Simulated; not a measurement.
# YN, BLYP: a self-consistent calculation at fixed positions

Program: an electronic-structure code (development build), plane waves with its own PAW datasets. The cell is a known structure type with other elements put in, then strained and with its atoms displaced. It was generated, and needn't be a real material.

## Input

Lengths are in Å, energies in eV and positions fractional. Keys for the starting density, mixing and convergence are left out.

```yaml
crystal:
  lattice:
    - [0.025372, 2.408289, 2.430491]
    - [2.446488, 0.013877, 2.441986]
    - [2.412862, 2.386158, 0.047503]
  atoms:
    - { symbol: "Y", position: [0.012303, 0.002813, 0.986048] }
    - { symbol: "N", position: [0.532107, 0.47973, 0.504919] }
kpoints:
  mp_grid: { grid: [6, 6, 7], shift: [0.0, 0.0, 0.5] }
magnetization:
  spin_polarized: false
scf:
  occupations: { method: fermi_dirac, width: 0.0115 }
  lower_state_search: "off"
hamiltonian:
  pseudopotentials: { kind: paw }
  xc: blyp
basis:
  ecutwfc: 420
```

## Result

- Free energy: -4250.0558 eV per cell, -2125.0279 eV per atom (its zero depends on the PAW datasets)
- Energy extrapolated to zero smearing: -4250.0558 eV per cell
- Valence electrons: 16
- k-points at the start of the run: 128
- Spin: not polarised

Electrons near each atom are the smooth valence density's integral over a sphere (radii in Å: Y 1.40, N 1.02). The spheres may overlap, only waves up to 11 Å⁻¹ are summed, and the values aren't ionic charges.

| Atom | Electrons |
|---|---|
| Y 1 | 9.15 |
| N 2 | 4.93 |

Long-wave Fourier components of the smooth valence density, as its integral over the cell times exp(-iG·r), in electrons:

| h k l | d, Å | Re | Im |
|---|---|---|---|
| 1 1 1 | 2.812 | 1.57 | 0.32 |
| 0 1 0 | 2.790 | 1.56 | -0.52 |
| 1 0 0 | 2.773 | 1.57 | 0.30 |
| 0 0 1 | 2.739 | 1.48 | 0.52 |
| 0 1 1 | 2.416 | 6.87 | 0.56 |
| 1 1 0 | 2.412 | 6.85 | -0.59 |
| 1 0 1 | 2.390 | 6.69 | -0.64 |
| 1 2 1 | 1.728 | 3.49 | -0.02 |
| 2 1 1 | 1.711 | 3.31 | -0.61 |
| 1 -1 0 | 1.702 | 3.26 | -0.58 |
| 1 1 2 | 1.696 | 3.29 | -0.05 |
| 1 0 -1 | 1.687 | 3.22 | -0.54 |
| 0 1 -1 | 1.685 | 3.22 | 0.03 |
| 2 2 1 | 1.469 | 0.25 | 0.04 |

This state isn't known to be the ground state.
